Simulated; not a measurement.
# PLa, r2SCAN: a self-consistent calculation at fixed positions

Program: an electronic-structure code (development build), plane waves with its own PAW datasets. The cell matches entry 1538844 of the Crystallography Open Database, at 0.994 times its volume per atom.

## Input

Lengths are in Å, energies in eV and positions fractional. Keys for the starting density, mixing and convergence are left out.

```yaml
crystal:
  lattice:
    - [0.0, 3.00611931, 3.00611931]
    - [3.00611931, 0.0, 3.00611931]
    - [3.00611931, 3.00611931, 0.0]
  atoms:
    - { symbol: P, position: [0.5, 0.5, 0.5] }
    - { symbol: La, position: [0.0, 0.0, 0.0] }
kpoints:
  mp_grid: { grid: [5, 5, 5], shift: [0.0, 0.0, 0.0] }
magnetization:
  spin_polarized: false
scf:
  occupations: { method: fermi_dirac }
  lower_state_search: "off"
hamiltonian:
  pseudopotentials: { kind: paw }
  xc: r2scan
basis:
  ecutwfc: 500
```

## Result

- Free energy: -7027.4622 eV per cell, -3513.7311 eV per atom (its zero depends on the PAW datasets)
- Energy extrapolated to zero smearing: -7027.4553 eV per cell
- Valence electrons: 16
- k-points at the start of the run: 10
- Spin: not polarised

Electrons near each atom are the smooth valence density's integral over a sphere (radii in Å: P 1.39, La 1.40). The spheres may overlap, only waves up to 11 Å⁻¹ are summed, and the values aren't ionic charges.

| Atom | Electrons |
|---|---|
| P 1 | 4.59 |
| La 2 | 8.17 |

Long-wave Fourier components of the smooth valence density, as its integral over the cell times exp(-iG·r), in electrons:

| h k l | d, Å | Re | Im |
|---|---|---|---|
| 1 1 1 | 3.471 | 2.49 | 0.00 |
| 0 0 1 | 3.471 | 2.49 | 0.00 |
| 0 1 0 | 3.471 | 2.49 | 0.00 |
| 1 0 0 | 3.471 | 2.49 | 0.00 |
| 0 1 1 | 3.006 | 5.88 | 0.00 |
| 1 0 1 | 3.006 | 5.88 | 0.00 |
| 1 1 0 | 3.006 | 5.88 | 0.00 |
| 1 2 1 | 2.126 | 2.20 | 0.00 |
| 2 1 1 | 2.126 | 2.20 | 0.00 |
| 0 1 -1 | 2.126 | 2.20 | 0.00 |
| 1 0 -1 | 2.126 | 2.20 | 0.00 |
| 1 1 2 | 2.126 | 2.20 | 0.00 |
| 1 -1 0 | 2.126 | 2.20 | 0.00 |
| 0 2 1 | 1.813 | 0.93 | 0.00 |

This state isn't known to be the ground state.
